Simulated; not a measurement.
# SH, a composed functional: a self-consistent calculation at fixed positions

Program: an electronic-structure code (development build), plane waves with its own PAW datasets. The system is an isolated atom, molecule or cluster in a periodic box.

## Input

Lengths are in Å, energies in eV and positions fractional. Keys for the starting density, mixing and convergence are left out.

```yaml
crystal:
  lattice:
    - [8.436894, 0.0, 0.0]
    - [0.0, 8.841377, 0.0]
    - [0.0, 0.0, 8.419706]
  atoms:
    - { symbol: S, position: [0.526480842, 0.568229663, 0.511001101], spin: 1.0 }
    - { symbol: H, position: [0.473519158, 0.431770337, 0.488998899], spin: 0.0 }
kpoints:
  mp_grid: { grid: [1, 1, 1], shift: [0.0, 0.0, 0.0] }
magnetization:
  spin_polarized: true
scf:
  occupations: { method: fermi_dirac }
hamiltonian:
  pseudopotentials: { kind: paw }
  xc: { exchange: r2scan, correlation: pbesol }
basis:
  ecutwfc: 500
```

## Result

- Free energy: -923.2146 eV per cell, -461.6073 eV per atom (its zero depends on the PAW datasets)
- Energy extrapolated to zero smearing: -923.2140 eV per cell
- Valence electrons: 7
- k-points at the start of the run: 1
- Spin: collinear
- Total spin moment of the cell: about 1.0 μB

Electrons near each atom are the smooth valence density's integral over a sphere (radii in Å: S 1.32, H 0.66). The spheres may overlap, only waves up to 11 Å⁻¹ are summed, and the values aren't ionic charges. The spin moments are the program's own, from other spheres that don't overlap.

| Atom | Electrons | Spin moment, μB |
|---|---|---|
| S 1 | 5.23 | 0.11 |
| H 2 | 0.81 | -0.01 |

Long-wave Fourier components of the smooth valence density, as its integral over the cell times exp(-iG·r), in electrons:

| h k l | d, Å | Re | Im |
|---|---|---|---|
| 0 1 0 | 8.841 | -5.81 | 1.96 |
| 1 0 0 | 8.437 | -6.20 | 0.77 |
| 0 0 1 | 8.420 | -6.28 | 0.32 |
| 1 1 0 | 6.104 | 4.81 | -2.35 |
| 1 -1 0 | 6.104 | 5.49 | 1.06 |
| 0 1 1 | 6.097 | 5.11 | -2.01 |
| 0 1 -1 | 6.097 | 5.34 | -1.45 |
| 1 0 1 | 5.960 | 5.40 | -0.93 |
| 1 0 -1 | 5.960 | 5.75 | -0.41 |
| 1 1 1 | 4.942 | -4.08 | 2.25 |
| 1 1 -1 | 4.942 | -4.58 | 1.88 |
| 1 -1 1 | 4.942 | -4.90 | -0.67 |
| 1 -1 -1 | 4.942 | -5.00 | -1.22 |
| 0 2 0 | 4.421 | 3.21 | -2.56 |

This state isn't known to be the ground state.
